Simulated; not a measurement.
# Cu2F8Na4, r2SCAN: a self-consistent calculation at fixed positions

Program: an electronic-structure code (development build), plane waves with its own PAW datasets. The cell matches entry 7222943 of the Crystallography Open Database, at 0.995 times its volume per atom.

## Input

Lengths are in Å, energies in eV and positions fractional. Keys for the starting density, mixing and convergence are left out.

```yaml
crystal:
  lattice:
    - [3.261491, 0.0, 0.0]
    - [0.0, 9.354201, 0.0]
    - [-0.243399, 0.0, 5.597246]
  atoms:
    - { symbol: Cu, position: [0.0, 0.0, 0.0] }
    - { symbol: Cu, position: [0.0, 0.5, 0.5] }
    - { symbol: F, position: [0.5671, 0.45, 0.268] }
    - { symbol: F, position: [0.4329, 0.95, 0.232] }
    - { symbol: F, position: [0.4329, 0.55, 0.732] }
    - { symbol: F, position: [0.5671, 0.05, 0.768] }
    - { symbol: Na, position: [0.5137, 0.1825, 0.423] }
    - { symbol: Na, position: [0.4863, 0.6825, 0.077] }
    - { symbol: Na, position: [0.4863, 0.8175, 0.577] }
    - { symbol: Na, position: [0.5137, 0.3175, 0.923] }
    - { symbol: F, position: [0.0073, 0.1881, 0.1283] }
    - { symbol: F, position: [0.9927, 0.6881, 0.3717] }
    - { symbol: F, position: [0.9927, 0.8119, 0.8717] }
    - { symbol: F, position: [0.0073, 0.3119, 0.6283] }
kpoints:
  mp_grid: { grid: [6, 2, 3], shift: [0.0, 0.5, 0.0] }
magnetization:
  spin_polarized: false
scf:
  occupations: { method: fermi_dirac }
  lower_state_search: "off"
hamiltonian:
  pseudopotentials: { kind: paw }
  xc: r2scan
basis:
  ecutwfc: 500
```

## Result

- Free energy: -25705.8311 eV per cell, -1836.1308 eV per atom (its zero depends on the PAW datasets)
- Energy extrapolated to zero smearing: -25705.6947 eV per cell
- Valence electrons: 130
- k-points at the start of the run: 10
- Spin: not polarised

Electrons near each atom are the smooth valence density's integral over a sphere (radii in Å: Cu 1.40, F 0.96, Na 1.40). The spheres may overlap, only waves up to 11 Å⁻¹ are summed, and the values aren't ionic charges.

| Atom | Electrons |
|---|---|
| Cu 1 | 18.98 |
| Cu 2 | 18.98 |
| F 3 | 6.73 |
| F 4 | 6.73 |
| F 5 | 6.73 |
| F 6 | 6.73 |
| Na 7 | 8.36 |
| Na 8 | 8.36 |
| Na 9 | 8.36 |
| Na 10 | 8.36 |
| F 11 | 6.75 |
| F 12 | 6.75 |
| F 13 | 6.75 |
| F 14 | 6.75 |

Long-wave Fourier components of the smooth valence density, as its integral over the cell times exp(-iG·r), in electrons:

| h k l | d, Å | Re | Im |
|---|---|---|---|
| 0 1 1 | 4.803 | 31.8 | 0.00 |
| 0 1 -1 | 4.803 | 31.8 | 0.00 |
| 0 2 0 | 4.677 | 15.4 | 0.00 |
| 0 2 1 | 3.589 | -8.04 | 0.00 |
| 0 2 -1 | 3.589 | 8.04 | 0.00 |
| 1 0 0 | 3.258 | 4.28 | 0.00 |
| 1 1 0 | 3.077 | 4.01 | 0.00 |
| 1 -1 0 | 3.077 | -4.01 | 0.00 |
| 0 0 2 | 2.799 | 21.0 | 0.00 |
| 1 1 -1 | 2.744 | 48.5 | 0.00 |
| 1 -1 -1 | 2.744 | 48.5 | 0.00 |
| 0 3 1 | 2.724 | 37.4 | 0.00 |
| 0 3 -1 | 2.724 | 37.4 | 0.00 |
| 0 1 2 | 2.681 | 1.40 | 0.00 |

This state isn't known to be the ground state.
